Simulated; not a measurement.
# SmN, LDA +U with spin-orbit coupling: a self-consistent calculation at fixed positions

Program: an electronic-structure code (development build), plane waves with its own PAW datasets. The cell is a known structure type with other elements put in, at an estimated volume, with no exact symmetry. It was generated, and needn't be a real material.

## Input

Lengths are in Å, energies in eV and positions fractional. Keys for the starting density, mixing and convergence are left out.

```yaml
crystal:
  lattice:
    - [0.0, 2.45575551, 2.45575551]
    - [2.45575551, 0.0, 2.45575551]
    - [2.45575551, 2.45575551, 0.0]
  atoms:
    - { symbol: Sm, position: [0.994275386, 0.00593925, 0.010346278] }
    - { symbol: "N", position: [0.484311664, 0.503150977, 0.52250598] }
kpoints:
  mp_grid: { grid: [6, 6, 6], shift: [0.0, 0.0, 0.0] }
magnetization:
  noncollinear: true
  spin_orbit: true
scf:
  occupations: { method: fermi_dirac }
hamiltonian:
  pseudopotentials: { kind: paw_fr }
  xc: lda
  hubbard:
    projectors: all-electron-ortho-atomic
    sites: [{ species: Sm, l: f, u: 7.79, j: 0.64 }]
basis:
  ecutwfc: 420
```

## Result

- Free energy: -8429.8471 eV per cell, -4214.9236 eV per atom (its zero depends on the PAW datasets)
- Energy extrapolated to zero smearing: -8429.8187 eV per cell
- Valence electrons: 21
- k-points at the start of the run: 112
- Spin: spinor wavefunctions, with every site's spin moment under 0.01 μB

Electrons near each atom are the smooth valence density's integral over a sphere (radii in Å: Sm 1.40, N 1.02). The spheres may overlap, only waves up to 11 Å⁻¹ are summed, and the values aren't ionic charges.

| Atom | Electrons |
|---|---|
| Sm 1 | 14.00 |
| N 2 | 4.77 |

Eigenvalues of the Hubbard occupation matrices (spin and orbital together):

- Sm 1 4f: 0.00 0.00 0.01 0.01 0.01 0.01 0.01 0.01 0.88 0.88 0.92 0.92 0.98 0.98

Long-wave Fourier components of the smooth valence density, as the integral over the cell of the density times exp(-iG·r), in electrons:

| h k l | d, Å | Re | Im |
|---|---|---|---|
| 0 0 1 | 2.836 | 5.01 | -0.07 |
| 0 1 0 | 2.836 | 4.99 | -0.24 |
| 1 0 0 | 2.836 | 5.01 | -0.03 |
| 1 1 1 | 2.836 | 4.99 | -0.34 |
| 0 1 1 | 2.456 | 9.80 | -1.18 |
| 1 0 1 | 2.456 | 9.87 | -0.33 |
| 1 1 0 | 2.456 | 9.87 | 0.22 |
| 1 2 1 | 1.736 | 5.30 | -0.52 |
| 2 1 1 | 1.736 | 5.32 | -0.06 |
| 0 1 -1 | 1.736 | 5.31 | 0.29 |
| 1 0 -1 | 1.736 | 5.26 | 0.74 |
| 1 1 2 | 1.736 | 5.26 | -0.81 |
| 1 -1 0 | 1.736 | 5.31 | 0.46 |
| 0 1 2 | 1.481 | 1.61 | -0.14 |

A later search on this cell and these settings reached a state 1338 meV per atom lower, so the state above isn't the ground state. An open f shell has many self-consistent states, and a run often ends in a higher one.
